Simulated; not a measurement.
# Nb2Se4K4, r2SCAN: a self-consistent calculation at fixed positions

Program: an electronic-structure code (development build), plane waves with its own PAW datasets. The cell is a known structure type with other elements put in, at an estimated volume. It was generated, and needn't be a real material.

## Input

Lengths are in Å, energies in eV and positions fractional. Keys for the starting density, mixing and convergence are left out.

```yaml
crystal:
  lattice:
    - [0.0, 0.0, 6.474717]
    - [7.263754, 0.0, 0.0]
    - [3.631877, 6.620369, -3.237359]
  atoms:
    - { symbol: Nb, position: [0.25, 0.0, 0.0] }
    - { symbol: Nb, position: [0.75, 0.0, 0.0] }
    - { symbol: Se, position: [0.8965, 0.2988, 0.793] }
    - { symbol: Se, position: [0.1035, 0.7012, 0.207] }
    - { symbol: Se, position: [0.6035, 0.0918, 0.207] }
    - { symbol: Se, position: [0.3965, 0.9082, 0.793] }
    - { symbol: K, position: [0.1478, 0.1972, 0.2956] }
    - { symbol: K, position: [0.8522, 0.8028, 0.7044] }
    - { symbol: K, position: [0.3522, 0.4928, 0.7044] }
    - { symbol: K, position: [0.6478, 0.5072, 0.2956] }
kpoints:
  mp_grid: { grid: [3, 3, 3], shift: [0.0, 0.0, 0.5] }
magnetization:
  spin_polarized: false
scf:
  occupations: { method: fermi_dirac }
  lower_state_search: "off"
hamiltonian:
  pseudopotentials: { kind: paw }
  xc: r2scan
basis:
  ecutwfc: 500
```

## Result

- Free energy: -37218.8809 eV per cell, -3721.8881 eV per atom (its zero depends on the PAW datasets)
- Energy extrapolated to zero smearing: -37218.7529 eV per cell
- Valence electrons: 126
- k-points at the start of the run: 8
- Spin: not polarised

Electrons near each atom are the smooth valence density's integral over a sphere (radii in Å: Nb 1.40, Se 1.40, K 1.40). The spheres may overlap, only waves up to 11 Å⁻¹ are summed, and the values aren't ionic charges.

| Atom | Electrons |
|---|---|
| Nb 1 | 11.42 |
| Nb 2 | 11.42 |
| Se 3 | 15.19 |
| Se 4 | 15.19 |
| Se 5 | 15.19 |
| Se 6 | 15.19 |
| K 7 | 7.83 |
| K 8 | 7.83 |
| K 9 | 7.83 |
| K 10 | 7.83 |

Long-wave Fourier components of the smooth valence density, as its integral over the cell times exp(-iG·r), in electrons:

| h k l | d, Å | Re | Im |
|---|---|---|---|
| 0 0 1 | 6.620 | 29.5 | 0.00 |
| 0 1 0 | 6.368 | 27.6 | 0.00 |
| 0 1 1 | 6.368 | 27.6 | 0.00 |
| 1 1 1 | 3.904 | 26.5 | 0.00 |
| 1 1 -1 | 3.904 | -26.5 | 0.00 |
| 1 -1 0 | 3.904 | -26.5 | 0.00 |
| 1 -1 -2 | 3.904 | 26.5 | 0.00 |
| 0 1 2 | 3.772 | 23.0 | 0.00 |
| 0 1 -1 | 3.772 | 23.0 | 0.00 |
| 0 2 1 | 3.632 | -30.3 | 0.00 |
| 0 0 2 | 3.310 | -43.3 | 0.00 |
| 2 0 -1 | 3.237 | 52.7 | 0.00 |
| 0 2 0 | 3.184 | 7.19 | 0.00 |
| 0 2 2 | 3.184 | 7.19 | 0.00 |

This state isn't known to be the ground state.
